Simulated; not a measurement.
# F6TlPd, PBE with spin-orbit coupling: a self-consistent calculation at fixed positions

Program: an electronic-structure code (development build), plane waves with its own PAW datasets. The cell is a known structure type with other elements put in, then strained and with its atoms displaced. It was generated, and needn't be a real material.

## Input

Lengths are in Å, energies in eV and positions fractional. Keys for the starting density, mixing and convergence are left out.

```yaml
crystal:
  lattice:
    - [5.205071, 0.023379, -0.047621]
    - [-2.582289, 4.409031, 0.070597]
    - [-2.640751, 1.512895, 4.925602]
  atoms:
    - { symbol: F, position: [0.263818, 0.070483, 0.768147] }
    - { symbol: F, position: [0.911712, 0.39774, 0.744943] }
    - { symbol: F, position: [0.529766, 0.752412, 0.690296] }
    - { symbol: F, position: [0.784495, 0.935945, 0.275179] }
    - { symbol: F, position: [0.060531, 0.595526, 0.222539] }
    - { symbol: F, position: [0.426493, 0.242934, 0.2561] }
    - { symbol: Tl, position: [0.481647, 0.523332, 0.50229] }
    - { symbol: Pd, position: [0.047964, 0.047777, 0.973192], spin: 1, spin_axis: [-0.45609, 0.26129, 0.85071] }
kpoints:
  mp_grid: { grid: [4, 4, 4], shift: [0.0, 0.0, 0.5] }
magnetization:
  noncollinear: true
  spin_orbit: true
scf:
  occupations: { method: fermi_dirac }
hamiltonian:
  pseudopotentials: { kind: paw_fr }
  xc: pbe
basis:
  ecutwfc: 420
```

## Result

- Free energy: -23298.0310 eV per cell, -2912.2539 eV per atom (its zero depends on the PAW datasets)
- Energy extrapolated to zero smearing: -23298.0130 eV per cell
- Valence electrons: 73
- k-points at the start of the run: 64
- Spin: spinor wavefunctions
- Total spin moment of the cell: about (0.2, 0.7, 0.6) μB

Electrons near each atom are the smooth valence density's integral over a sphere (radii in Å: F 0.96, Tl 1.40, Pd 1.40). The spheres may overlap, only waves up to 11 Å⁻¹ are summed, and the values aren't ionic charges. The spin moments are the program's own, under a smooth weight round each atom that overlaps its neighbours', so an atom can show some of a neighbour's spin and they needn't add up to the total.

| Atom | Electrons | Spin moment (x, y, z), μB |
|---|---|---|
| F 1 | 6.70 | 0.03, 0.07, 0.06 |
| F 2 | 6.69 | 0.01, 0.03, 0.03 |
| F 3 | 6.79 | 0.01, 0.03, 0.03 |
| F 4 | 6.62 | 0.01, 0.03, 0.02 |
| F 5 | 6.66 | 0.00, 0.01, 0.01 |
| F 6 | 6.63 | 0.04, 0.13, 0.12 |
| Tl 7 | 11.67 | 0.00, 0.01, 0.01 |
| Pd 8 | 17.28 | 0.13, 0.42, 0.38 |

Long-wave Fourier components of the smooth valence density, as its integral over the cell times exp(-iG·r), in electrons:

| h k l | d, Å | Re | Im |
|---|---|---|---|
| 0 0 1 | 4.885 | 2.84 | 2.20 |
| 1 -1 -1 | 4.304 | 5.95 | -5.38 |
| 1 0 0 | 4.298 | 4.55 | -5.91 |
| 0 1 0 | 4.207 | 6.03 | -3.19 |
| 1 0 -1 | 3.845 | 20.3 | -5.00 |
| 0 1 1 | 3.821 | 20.5 | -5.25 |
| 1 -1 0 | 3.769 | 18.3 | 1.06 |
| 1 -1 -2 | 2.870 | 15.9 | -2.47 |
| 1 0 1 | 2.835 | 22.1 | -4.91 |
| 0 1 -1 | 2.792 | 14.8 | -7.26 |
| 2 -1 -1 | 2.602 | -1.00 | -2.42 |
| 1 1 0 | 2.575 | 2.68 | -6.23 |
| 1 -2 -1 | 2.554 | -1.90 | 4.09 |
| 0 1 2 | 2.467 | 7.33 | 7.04 |

This state isn't known to be the ground state.
